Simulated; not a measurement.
# Ag2Sc2C4, BLYP: a self-consistent calculation at fixed positions

Program: an electronic-structure code (development build), plane waves with its own PAW datasets. The cell is a known structure type with other elements put in, then strained and with its atoms displaced. It was generated, and needn't be a real material.

## Input

Lengths are in Å, energies in eV and positions fractional. Keys for the starting density, mixing and convergence are left out.

```yaml
crystal:
  lattice:
    - [1.594828, 2.809469, -0.01657]
    - [-1.609227, 2.817782, 0.006902]
    - [-0.089925, -0.021384, 12.16302]
  atoms:
    - { symbol: Ag, position: [0.292425, 0.413613, 0.232487] }
    - { symbol: Ag, position: [0.6706, 0.702222, 0.75795] }
    - { symbol: Sc, position: [0.065956, 0.960838, 0.000227] }
    - { symbol: Sc, position: [0.945493, 0.015961, 0.493974] }
    - { symbol: C, position: [0.323726, 0.37631, 0.08158] }
    - { symbol: C, position: [0.670047, 0.713568, 0.596956] }
    - { symbol: C, position: [0.335623, 0.339732, 0.416779] }
    - { symbol: C, position: [0.689847, 0.677576, 0.908776] }
kpoints:
  mp_grid: { grid: [6, 6, 2], shift: [0.0, 0.5, 0.5] }
magnetization:
  spin_polarized: false
scf:
  occupations: { method: fermi_dirac, width: 0.0143 }
  lower_state_search: "off"
hamiltonian:
  pseudopotentials: { kind: paw }
  xc: blyp
basis:
  ecutwfc: 420
```

## Result

- Free energy: -20489.9447 eV per cell, -2561.2431 eV per atom (its zero depends on the PAW datasets)
- Energy extrapolated to zero smearing: -20489.9435 eV per cell
- Valence electrons: 76
- k-points at the start of the run: 36
- Spin: not polarised

Electrons near each atom are the smooth valence density's integral over a sphere (radii in Å: Ag 1.40, Sc 1.40, C 1.06). The spheres may overlap, only waves up to 11 Å⁻¹ are summed, and the values aren't ionic charges.

| Atom | Electrons |
|---|---|
| Ag 1 | 18.32 |
| Ag 2 | 18.54 |
| Sc 3 | 10.58 |
| Sc 4 | 10.50 |
| C 5 | 3.95 |
| C 6 | 3.65 |
| C 7 | 3.71 |
| C 8 | 3.86 |

Long-wave Fourier components of the smooth valence density, as its integral over the cell times exp(-iG·r), in electrons:

| h k l | d, Å | Re | Im |
|---|---|---|---|
| 0 0 1 | 12.162 | 3.05 | 0.15 |
| 0 0 2 | 6.081 | -8.32 | -1.36 |
| 0 0 3 | 4.054 | -6.59 | -1.75 |
| 0 0 4 | 3.041 | 31.3 | 4.09 |
| 1 1 0 | 2.814 | -4.56 | 4.42 |
| 0 1 0 | 2.790 | -6.08 | 6.78 |
| 1 0 0 | 2.778 | -1.63 | -1.37 |
| 1 1 -1 | 2.743 | -23.5 | 4.39 |
| 1 1 1 | 2.739 | 22.9 | -7.72 |
| 0 1 1 | 2.726 | -23.1 | 8.88 |
| 1 0 -1 | 2.717 | 24.7 | -2.33 |
| 0 1 -1 | 2.713 | 18.6 | -4.66 |
| 1 0 1 | 2.700 | -25.5 | -7.69 |
| 1 1 -2 | 2.557 | 16.3 | -1.45 |

This state isn't known to be the ground state.
